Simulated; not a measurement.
# PB, PBE: a self-consistent calculation at fixed positions

Program: an electronic-structure code (development build), plane waves with its own PAW datasets. The cell matches entry 1541726 of the Crystallography Open Database, at 1.016 times its volume per atom.

## Input

Lengths are in Å, energies in eV and positions fractional. Keys for the starting density, mixing and convergence are left out.

```yaml
crystal:
  lattice:
    - [0.0, 2.2873655, 2.2873655]
    - [2.2873655, 0.0, 2.2873655]
    - [2.2873655, 2.2873655, 0.0]
  atoms:
    - { symbol: P, position: [0.25, 0.25, 0.25] }
    - { symbol: B, position: [0.0, 0.0, 0.0] }
kpoints:
  mp_grid: { grid: [7, 7, 7], shift: [0.0, 0.0, 0.0] }
magnetization:
  spin_polarized: false
scf:
  occupations: { method: gaussian, width: 0.0368 }
hamiltonian:
  pseudopotentials: { kind: paw }
  xc: pbe
basis:
  ecutwfc: 420
```

## Result

- Free energy: -912.4379 eV per cell, -456.2190 eV per atom (its zero depends on the PAW datasets)
- Energy extrapolated to zero smearing: -912.4379 eV per cell
- Valence electrons: 8
- k-points at the start of the run: 20
- Spin: not polarised

Electrons near each atom are the smooth valence density's integral over a sphere (radii in Å: P 1.39, B 1.15). The spheres may overlap, only waves up to 11 Å⁻¹ are summed, and the values aren't ionic charges.

| Atom | Electrons |
|---|---|
| P 1 | 5.14 |
| B 2 | 3.23 |

Long-wave Fourier components of the smooth valence density, as its integral over the cell times exp(-iG·r), in electrons:

| h k l | d, Å | Re | Im |
|---|---|---|---|
| 0 0 1 | 2.641 | 1.19 | -1.30 |
| 0 1 0 | 2.641 | 1.19 | -1.30 |
| 1 0 0 | 2.641 | 1.19 | -1.30 |
| 1 1 1 | 2.641 | 1.19 | 1.30 |
| 0 1 1 | 2.287 | 0.03 | 0.00 |
| 1 0 1 | 2.287 | 0.03 | 0.00 |
| 1 1 0 | 2.287 | 0.03 | 0.00 |
| 0 1 -1 | 1.617 | 0.03 | 0.00 |
| 1 0 -1 | 1.617 | 0.03 | 0.00 |
| 1 1 2 | 1.617 | 0.03 | 0.00 |
| 1 -1 0 | 1.617 | 0.03 | 0.00 |
| 1 2 1 | 1.617 | 0.03 | 0.00 |
| 2 1 1 | 1.617 | 0.03 | 0.00 |
| 0 1 2 | 1.379 | -0.09 | -0.27 |

This state isn't known to be the ground state.
